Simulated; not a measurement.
# Na2As4In2K4, PBE: a self-consistent calculation at fixed positions

Program: an electronic-structure code (development build), plane waves with its own PAW datasets. The cell is strained, with displaced atoms. It was generated, and needn't be a real material.

## Input

Lengths are in Å, energies in eV and positions fractional. Keys for the starting density, mixing and convergence are left out.

```yaml
crystal:
  lattice:
    - [-0.006775, 0.112855, 7.039933]
    - [6.947172, 0.100526, -0.006763]
    - [3.590462, 7.780894, -3.396166]
  atoms:
    - { symbol: Na, position: [0.24577, 0.006504, 0.99532] }
    - { symbol: Na, position: [0.749319, 0.003819, 0.001432] }
    - { symbol: As, position: [0.59931, 0.614508, 0.199906] }
    - { symbol: As, position: [0.393376, 0.382405, 0.796728] }
    - { symbol: As, position: [0.898473, 0.82307, 0.78953] }
    - { symbol: As, position: [0.104005, 0.181736, 0.204128] }
    - { symbol: In, position: [0.747122, 0.501698, 0.996683] }
    - { symbol: In, position: [0.251697, 0.510399, 0.993762] }
    - { symbol: K, position: [0.823367, 0.415933, 0.652023] }
    - { symbol: K, position: [0.180156, 0.580839, 0.349868] }
    - { symbol: K, position: [0.675041, 0.056816, 0.349628] }
    - { symbol: K, position: [0.32563, 0.935424, 0.643443] }
kpoints:
  mp_grid: { grid: [3, 3, 3], shift: [0.5, 0.5, 0.5] }
magnetization:
  spin_polarized: false
scf:
  occupations: { method: gaussian, width: 0.0184 }
  lower_state_search: "off"
hamiltonian:
  pseudopotentials: { kind: paw }
  xc: pbe
basis:
  ecutwfc: 420
```

## Result

- Free energy: -39750.0641 eV per cell, -3312.5053 eV per atom (its zero depends on the PAW datasets)
- Energy extrapolated to zero smearing: -39750.0641 eV per cell
- Valence electrons: 140
- k-points at the start of the run: 14
- Spin: not polarised

Electrons near each atom are the smooth valence density's integral over a sphere (radii in Å: Na 1.40, As 1.40, In 1.40, K 1.40). The spheres may overlap, only waves up to 11 Å⁻¹ are summed, and the values aren't ionic charges.

| Atom | Electrons |
|---|---|
| Na 1 | 8.29 |
| Na 2 | 8.29 |
| As 3 | 13.95 |
| As 4 | 13.96 |
| As 5 | 13.95 |
| As 6 | 13.94 |
| In 7 | 11.38 |
| In 8 | 11.40 |
| K 9 | 7.82 |
| K 10 | 7.82 |
| K 11 | 7.82 |
| K 12 | 7.82 |

Long-wave Fourier components of the smooth valence density, as the integral over the cell of the density times exp(-iG·r), in electrons:

| h k l | d, Å | Re | Im |
|---|---|---|---|
| 0 0 1 | 7.782 | 37.5 | 0.96 |
| 1 0 0 | 6.492 | -0.43 | -0.74 |
| 0 1 1 | 6.412 | -14.8 | -0.61 |
| 1 0 -1 | 6.335 | -0.61 | -0.74 |
| 0 1 0 | 6.275 | -13.8 | 0.14 |
| 1 -1 -1 | 4.950 | -0.54 | 0.12 |
| 1 1 0 | 4.937 | 0.44 | 0.22 |
| 1 1 1 | 4.253 | -24.2 | -0.46 |
| 1 0 1 | 4.242 | -0.47 | 0.64 |
| 0 1 2 | 4.215 | -0.98 | -0.26 |
| 1 -1 0 | 4.180 | 25.7 | 0.97 |
| 1 -1 -2 | 4.173 | -24.6 | 0.10 |
| 1 0 -2 | 4.112 | -2.83 | -0.09 |
| 0 1 -1 | 4.099 | -2.64 | -0.14 |

This state isn't known to be the ground state.
